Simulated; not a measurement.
# OBi, a composed functional: a self-consistent calculation at fixed positions

Program: an electronic-structure code (development build), plane waves with its own PAW datasets. The cell is a known structure type with other elements put in, at an estimated volume. It was generated, and needn't be a real material.

## Input

Lengths are in Å, energies in eV and positions fractional. Keys for the starting density, mixing and convergence are left out.

```yaml
crystal:
  lattice:
    - [0.0, 2.770411, 2.770411]
    - [2.770411, 0.0, 2.770411]
    - [2.770411, 2.770411, 0.0]
  atoms:
    - { symbol: O, position: [0.0, 0.0, 0.0] }
    - { symbol: Bi, position: [0.5, 0.5, 0.5] }
kpoints:
  mp_grid: { grid: [3, 3, 3], shift: [0, 0, 0] }
magnetization:
  spin_polarized: false
scf:
  occupations: { method: methfessel_paxton, width: 0.0559 }
hamiltonian:
  pseudopotentials: { kind: paw }
  xc: { exchange: pbe, correlation: pbe, exx: { coeff: 0.327 } }
basis:
  ecutwfc: 420
```

## Result

The hybrid ran on the mesh above. Its free energy and density were then corrected to a 6×6×6 mesh, by adding the change that a PBE run showed between the two meshes.

- Free energy: -12961.9396 eV per cell, -6480.9698 eV per atom (its zero depends on the PAW datasets)
- Valence electrons: 21
- k-points at the start of the run: 4
- Spin: not polarised

Electrons near each atom are the smooth valence density's integral over a sphere (radii in Å: O 0.95, Bi 1.40). The spheres may overlap, only waves up to 11 Å⁻¹ are summed, and the values aren't ionic charges.

| Atom | Electrons |
|---|---|
| O 1 | 5.44 |
| Bi 2 | 12.40 |

Long-wave Fourier components of the smooth valence density, as the integral over the cell of the density times exp(-iG·r), in electrons:

| h k l | d, Å | Re | Im |
|---|---|---|---|
| 0 1 0 | 3.199 | -3.63 | 0.00 |
| 1 0 0 | 3.199 | -3.63 | 0.00 |
| 1 1 1 | 3.199 | -3.63 | 0.00 |
| 0 0 1 | 3.199 | -3.63 | 0.00 |
| 0 1 1 | 2.770 | 11.4 | 0.00 |
| 1 0 1 | 2.770 | 11.4 | 0.00 |
| 1 1 0 | 2.770 | 11.4 | 0.00 |
| 0 1 -1 | 1.959 | 7.12 | 0.00 |
| 1 0 -1 | 1.959 | 7.12 | 0.00 |
| 1 1 2 | 1.959 | 7.12 | 0.00 |
| 1 2 1 | 1.959 | 7.12 | 0.00 |
| 1 -1 0 | 1.959 | 7.12 | 0.00 |
| 2 1 1 | 1.959 | 7.12 | 0.00 |
| 0 2 1 | 1.671 | -0.92 | 0.00 |

A later search on this cell and these settings reached a state 50 meV per atom lower, so the state above isn't the ground state.
